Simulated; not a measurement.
# Pb15FeO16, r2SCAN: a self-consistent calculation at fixed positions

Program: an electronic-structure code (development build), plane waves with its own PAW datasets. The cell is a crystal's, with a point defect. It was generated, and needn't be a real material.

## Input

Lengths are in Å, energies in eV and positions fractional. Keys for the starting density, mixing and convergence are left out.

```yaml
crystal:
  lattice:
    - [7.940937, -0.06462, 0.184233]
    - [-0.06462, 7.786147, 0.107265]
    - [0.233343, 0.135859, 10.04681]
  atoms:
    - { symbol: Pb, position: [0.506399, 0.259947, 0.12282] }
    - { symbol: Pb, position: [0.490998, 0.742874, 0.117545] }
    - { symbol: Pb, position: [0.991018, 0.246893, 0.108326] }
    - { symbol: Pb, position: [0.996083, 0.242164, 0.613447] }
    - { symbol: Pb, position: [0.001721, 0.751671, 0.113945] }
    - { symbol: Fe, position: [0.999904, 0.749708, 0.61796] }
    - { symbol: Pb, position: [0.51636, 0.244574, 0.621685] }
    - { symbol: Pb, position: [0.494936, 0.751554, 0.611284] }
    - { symbol: Pb, position: [0.754653, 0.008601, 0.390556] }
    - { symbol: Pb, position: [0.743939, 0.50922, 0.384856] }
    - { symbol: Pb, position: [0.253685, 0.004814, 0.385006] }
    - { symbol: Pb, position: [0.243388, 0.000475, 0.878649] }
    - { symbol: Pb, position: [0.258401, 0.500348, 0.375669] }
    - { symbol: Pb, position: [0.249236, 0.49576, 0.874197] }
    - { symbol: Pb, position: [0.751985, 0.998662, 0.881946] }
    - { symbol: Pb, position: [0.762383, 0.498089, 0.88564] }
    - { symbol: O, position: [0.002446, 0.999202, 0.007874] }
    - { symbol: O, position: [0.996205, 0.506101, 0.003428] }
    - { symbol: O, position: [0.495539, 0.997362, 0.996112] }
    - { symbol: O, position: [0.506022, 0.010553, 0.504237] }
    - { symbol: O, position: [0.502512, 0.499529, 0.005442] }
    - { symbol: O, position: [0.494014, 0.504186, 0.494525] }
    - { symbol: O, position: [0.993817, 0.00298, 0.49429] }
    - { symbol: O, position: [0.003139, 0.500322, 0.505498] }
    - { symbol: O, position: [0.257259, 0.254013, 0.996833] }
    - { symbol: O, position: [0.248776, 0.745993, 0.999038] }
    - { symbol: O, position: [0.754131, 0.24358, 0.996594] }
    - { symbol: O, position: [0.750649, 0.240917, 0.500832] }
    - { symbol: O, position: [0.747145, 0.750469, 0.007589] }
    - { symbol: O, position: [0.751057, 0.73896, 0.50313] }
    - { symbol: O, position: [0.238776, 0.254995, 0.495296] }
    - { symbol: O, position: [0.246783, 0.748011, 0.497917] }
kpoints:
  mp_grid: { grid: [3, 3, 2], shift: [0.0, 0.5, 0.5] }
magnetization:
  spin_polarized: false
scf:
  occupations: { method: fermi_dirac, width: 0.034 }
  lower_state_search: "off"
hamiltonian:
  pseudopotentials: { kind: paw }
  xc: r2scan
basis:
  ecutwfc: 500
```

## Result

- Free energy: -192387.2214 eV per cell, -6012.1007 eV per atom (its zero depends on the PAW datasets)
- Energy extrapolated to zero smearing: -192387.2214 eV per cell
- Valence electrons: 322
- k-points at the start of the run: 9
- Spin: not polarised

Electrons near each atom are the smooth valence density's integral over a sphere (radii in Å: Pb 1.40, Fe 1.40, O 0.95). The spheres may overlap, only waves up to 11 Å⁻¹ are summed, and the values aren't ionic charges.

| Atom | Electrons |
|---|---|
| Pb 1 | 11.98 |
| Pb 2 | 12.02 |
| Pb 3 | 12.06 |
| Pb 4 | 12.06 |
| Pb 5 | 12.08 |
| Fe 6 | 14.86 |
| Pb 7 | 12.01 |
| Pb 8 | 12.03 |
| Pb 9 | 12.10 |
| Pb 10 | 12.02 |
| Pb 11 | 11.99 |
| Pb 12 | 11.97 |
| Pb 13 | 12.00 |
| Pb 14 | 11.95 |
| Pb 15 | 11.99 |
| Pb 16 | 12.00 |
| O 17 | 5.74 |
| O 18 | 5.72 |
| O 19 | 5.65 |
| O 20 | 5.72 |
| O 21 | 5.70 |
| O 22 | 5.70 |
| O 23 | 5.67 |
| O 24 | 5.60 |
| O 25 | 5.67 |
| O 26 | 5.69 |
| O 27 | 5.72 |
| O 28 | 5.75 |
| O 29 | 5.69 |
| O 30 | 5.66 |
| O 31 | 5.69 |
| O 32 | 5.63 |

Long-wave Fourier components of the smooth valence density, as the integral over the cell of the density times exp(-iG·r), in electrons:

| h k l | d, Å | Re | Im |
|---|---|---|---|
| 0 0 1 | 10.036 | -2.55 | 1.92 |
| 1 0 0 | 7.934 | 3.67 | 1.61 |
| 0 1 0 | 7.783 | -0.21 | 1.95 |
| 1 0 1 | 6.370 | -0.82 | 3.48 |
| 0 1 1 | 6.235 | -2.81 | 0.47 |
| 1 0 -1 | 6.087 | 0.36 | -4.85 |
| 0 1 -1 | 6.069 | -0.69 | -4.01 |
| 1 -1 0 | 5.605 | -0.66 | -1.74 |
| 1 1 0 | 5.508 | 5.22 | 3.97 |
| 0 0 2 | 5.018 | 105 | -3.53 |
| 1 1 1 | 4.939 | -2.28 | -5.45 |
| 1 -1 1 | 4.921 | 1.90 | -2.67 |
| 1 -1 -1 | 4.867 | -1.94 | 4.03 |
| 1 1 -1 | 4.726 | 2.54 | -0.19 |

This state isn't known to be the ground state. Spin polarisation was switched off, and a magnetic state may lie much lower.
